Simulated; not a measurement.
# Ga2O6B2, RPBE: a self-consistent calculation at fixed positions

Program: an electronic-structure code (development build), plane waves with its own PAW datasets. The cell is a known structure type with other elements put in, then strained and with its atoms displaced. It was generated, and needn't be a real material.

## Input

Lengths are in Å, energies in eV and positions fractional. Keys for the starting density, mixing and convergence are left out.

```yaml
crystal:
  lattice:
    - [2.587359, 4.187533, 0.064696]
    - [-2.370052, 4.06207, -0.028182]
    - [0.023902, -2.728002, 4.94564]
  atoms:
    - { symbol: Ga, position: [0.989517, 0.003896, 0.996932] }
    - { symbol: Ga, position: [0.504576, 0.504888, 0.50985] }
    - { symbol: O, position: [0.957207, 0.253768, 0.754823] }
    - { symbol: O, position: [0.550099, 0.944896, 0.753819] }
    - { symbol: O, position: [0.252836, 0.555583, 0.758688] }
    - { symbol: O, position: [0.057886, 0.759639, 0.243925] }
    - { symbol: O, position: [0.45324, 0.061569, 0.258582] }
    - { symbol: O, position: [0.753054, 0.450943, 0.254212] }
    - { symbol: B, position: [0.24471, 0.239288, 0.742826] }
    - { symbol: B, position: [0.74883, 0.735696, 0.240177] }
kpoints:
  mp_grid: { grid: [4, 5, 4], shift: [0.5, 0.5, 0.5] }
magnetization:
  spin_polarized: false
scf:
  occupations: { method: cold, width: 0.1197 }
  lower_state_search: "off"
hamiltonian:
  pseudopotentials: { kind: paw }
  xc: rpbe
basis:
  ecutwfc: 420
```

## Result

- Free energy: -11310.7796 eV per cell, -1131.0780 eV per atom (its zero depends on the PAW datasets)
- Energy extrapolated to zero smearing: -11310.7796 eV per cell
- Valence electrons: 68
- k-points at the start of the run: 40
- Spin: not polarised

Electrons near each atom are the smooth valence density's integral over a sphere (radii in Å: Ga 1.40, O 0.95, B 1.15). The spheres may overlap, only waves up to 11 Å⁻¹ are summed, and the values aren't ionic charges.

| Atom | Electrons |
|---|---|
| Ga 1 | 12.14 |
| Ga 2 | 12.12 |
| O 3 | 5.83 |
| O 4 | 5.79 |
| O 5 | 5.79 |
| O 6 | 5.72 |
| O 7 | 5.73 |
| O 8 | 5.87 |
| B 9 | 4.35 |
| B 10 | 4.15 |

Long-wave Fourier components of the smooth valence density, as its integral over the cell times exp(-iG·r), in electrons:

| h k l | d, Å | Re | Im |
|---|---|---|---|
| 0 0 1 | 4.955 | 0.42 | 0.85 |
| 1 0 0 | 4.211 | -0.01 | 0.57 |
| 0 1 0 | 3.969 | 0.04 | 0.07 |
| 1 1 -1 | 3.963 | -0.31 | 1.10 |
| 1 0 -1 | 3.691 | 13.2 | 0.55 |
| 0 1 -1 | 3.667 | 13.1 | 0.41 |
| 1 1 0 | 3.615 | 13.0 | -0.53 |
| 1 0 1 | 2.877 | 23.3 | -0.20 |
| 1 1 -2 | 2.750 | 21.6 | 1.23 |
| 0 1 1 | 2.731 | 21.3 | -0.55 |
| 0 0 2 | 2.478 | -8.81 | 0.31 |
| 1 -1 0 | 2.475 | 6.71 | 0.63 |
| 2 1 -1 | 2.456 | 7.24 | 1.50 |
| 0 1 -2 | 2.450 | -0.55 | -1.18 |

This state isn't known to be the ground state.
